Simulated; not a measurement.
# Zn2Ce2, PBE: a self-consistent calculation at fixed positions

Program: an electronic-structure code (development build), plane waves with its own PAW datasets. The cell matches entry 1524573 of the Crystallography Open Database, at 0.974 times its volume per atom.

## Input

Lengths are in Å, energies in eV and positions fractional. Keys for the starting density, mixing and convergence are left out.

```yaml
crystal:
  lattice:
    - [3.66463601, 3.66463601, 0.0]
    - [3.66463601, -3.66463601, 0.0]
    - [0.0, 0.0, 3.66463601]
  atoms:
    - { symbol: Zn, position: [0.0, 0.5, 0.5] }
    - { symbol: Zn, position: [0.5, 0.0, 0.5] }
    - { symbol: Ce, position: [0.0, 0.0, 0.0] }
    - { symbol: Ce, position: [0.5, 0.5, 0.0] }
kpoints:
  mp_grid: { grid: [4, 4, 5], shift: [0.5, 0.5, 0.5] }
magnetization:
  spin_polarized: true
scf:
  occupations: { method: fermi_dirac, width: 0.0186 }
hamiltonian:
  pseudopotentials: { kind: paw }
  xc: pbe
basis:
  ecutwfc: 420
```

## Result

- Free energy: -19790.0066 eV per cell, -4947.5017 eV per atom (its zero depends on the PAW datasets)
- Energy extrapolated to zero smearing: -19790.0046 eV per cell
- Valence electrons: 48
- k-points at the start of the run: 40 (the crystal's symmetry wasn't imposed)
- Spin: collinear
- Total spin moment of the cell: about 0.0 μB

Electrons near each atom are the smooth valence density's integral over a sphere (radii in Å: Zn 1.40, Ce 1.40). The spheres may overlap, only waves up to 11 Å⁻¹ are summed, and the values aren't ionic charges. The spin moments are the program's own, from other spheres that don't overlap.

| Atom | Electrons | Spin moment, μB |
|---|---|---|
| Zn 1 | 11.27 | 0.00 |
| Zn 2 | 11.27 | 0.00 |
| Ce 3 | 9.32 | -0.73 |
| Ce 4 | 9.32 | 0.73 |

Long-wave Fourier components of the smooth valence density, as its integral over the cell times exp(-iG·r), in electrons:

| h k l | d, Å | Re | Im |
|---|---|---|---|
| 1 -1 0 | 3.665 | -6.55 | 0.00 |
| 0 0 1 | 3.665 | -6.56 | 0.00 |
| 1 1 0 | 3.665 | -6.55 | 0.00 |
| 0 2 0 | 2.591 | 22.2 | 0.00 |
| 1 -1 1 | 2.591 | 22.2 | 0.00 |
| 1 -1 -1 | 2.591 | 22.2 | 0.00 |
| 2 0 0 | 2.591 | 22.2 | 0.00 |
| 1 1 1 | 2.591 | 22.2 | 0.00 |
| 1 1 -1 | 2.591 | 22.2 | 0.00 |
| 0 2 1 | 2.116 | -9.19 | 0.00 |
| 0 2 -1 | 2.116 | -9.19 | 0.00 |
| 2 0 1 | 2.116 | -9.19 | 0.00 |
| 2 0 -1 | 2.116 | -9.19 | 0.00 |
| 2 -2 0 | 1.832 | 13.7 | 0.00 |

This state isn't known to be the ground state. An open f shell has many self-consistent states, and a run often ends in a higher one.
